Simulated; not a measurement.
# Tm2Lu2Au2Te6, PBE: a self-consistent calculation at fixed positions

Program: an electronic-structure code (development build), plane waves with its own PAW datasets. The cell is a known structure type with other elements put in, then strained and with its atoms displaced. It was generated, and needn't be a real material.

## Input

Lengths are in Å, energies in eV and positions fractional. Keys for the starting density, mixing and convergence are left out.

```yaml
crystal:
  lattice:
    - [4.218364, 0.012949, 0.051546]
    - [2.087639, -7.211737, 0.004001]
    - [-0.133464, -0.033881, -11.186729]
  atoms:
    - { symbol: Tm, position: [0.746491, 0.493357, 0.741899] }
    - { symbol: Tm, position: [0.231064, 0.513537, 0.248174] }
    - { symbol: Lu, position: [0.998049, 0.001968, 0.007324] }
    - { symbol: Lu, position: [0.005844, 0.000224, 0.50075] }
    - { symbol: Au, position: [0.476313, 0.058783, 0.750073] }
    - { symbol: Au, position: [0.532892, 0.931896, 0.255906] }
    - { symbol: Te, position: [0.08477, 0.840487, 0.748486] }
    - { symbol: Te, position: [0.914678, 0.16624, 0.249553] }
    - { symbol: Te, position: [0.368445, 0.286624, 0.942311] }
    - { symbol: Te, position: [0.634075, 0.721214, 0.439894] }
    - { symbol: Te, position: [0.646712, 0.716807, 0.069919] }
    - { symbol: Te, position: [0.348527, 0.290064, 0.561643] }
kpoints:
  mp_grid: { grid: [5, 3, 2], shift: [0.0, 0.5, 0.0] }
magnetization:
  spin_polarized: false
scf:
  occupations: { method: fermi_dirac }
  lower_state_search: "off"
hamiltonian:
  pseudopotentials: { kind: paw }
  xc: pbe
basis:
  ecutwfc: 420
```

## Result

- Free energy: -123477.5740 eV per cell, -10289.7978 eV per atom (its zero depends on the PAW datasets)
- Energy extrapolated to zero smearing: -123477.1999 eV per cell
- Valence electrons: 230
- k-points at the start of the run: 16
- Spin: not polarised

Electrons near each atom are the smooth valence density's integral over a sphere (radii in Å: Tm 1.40, Lu 1.40, Au 1.40, Te 1.40). The spheres may overlap, only waves up to 11 Å⁻¹ are summed, and the values aren't ionic charges.

| Atom | Electrons |
|---|---|
| Tm 1 | 20.79 |
| Tm 2 | 20.80 |
| Lu 3 | 22.80 |
| Lu 4 | 22.82 |
| Au 5 | 18.02 |
| Au 6 | 18.07 |
| Te 7 | 14.32 |
| Te 8 | 14.30 |
| Te 9 | 14.21 |
| Te 10 | 14.28 |
| Te 11 | 14.28 |
| Te 12 | 14.24 |

Long-wave Fourier components of the smooth valence density, as its integral over the cell times exp(-iG·r), in electrons:

| h k l | d, Å | Re | Im |
|---|---|---|---|
| 0 0 1 | 11.184 | -1.90 | -1.95 |
| 0 1 0 | 7.218 | 38.4 | 1.48 |
| 0 1 1 | 6.081 | 12.7 | -1.52 |
| 0 1 -1 | 6.048 | -12.4 | -0.84 |
| 0 0 2 | 5.592 | -17.7 | -5.46 |
| 0 1 2 | 4.433 | 30.4 | -0.75 |
| 0 1 -2 | 4.408 | 30.0 | -4.47 |
| 1 0 0 | 4.055 | 3.52 | 0.39 |
| 1 1 0 | 4.042 | 3.69 | -0.57 |
| 1 0 -1 | 3.843 | 5.61 | 3.86 |
| 1 1 -1 | 3.828 | -4.19 | 1.38 |
| 1 0 1 | 3.782 | -5.30 | -2.09 |
| 1 1 1 | 3.775 | 6.08 | 5.00 |
| 0 0 3 | 3.728 | 2.44 | -3.04 |

This state isn't known to be the ground state.
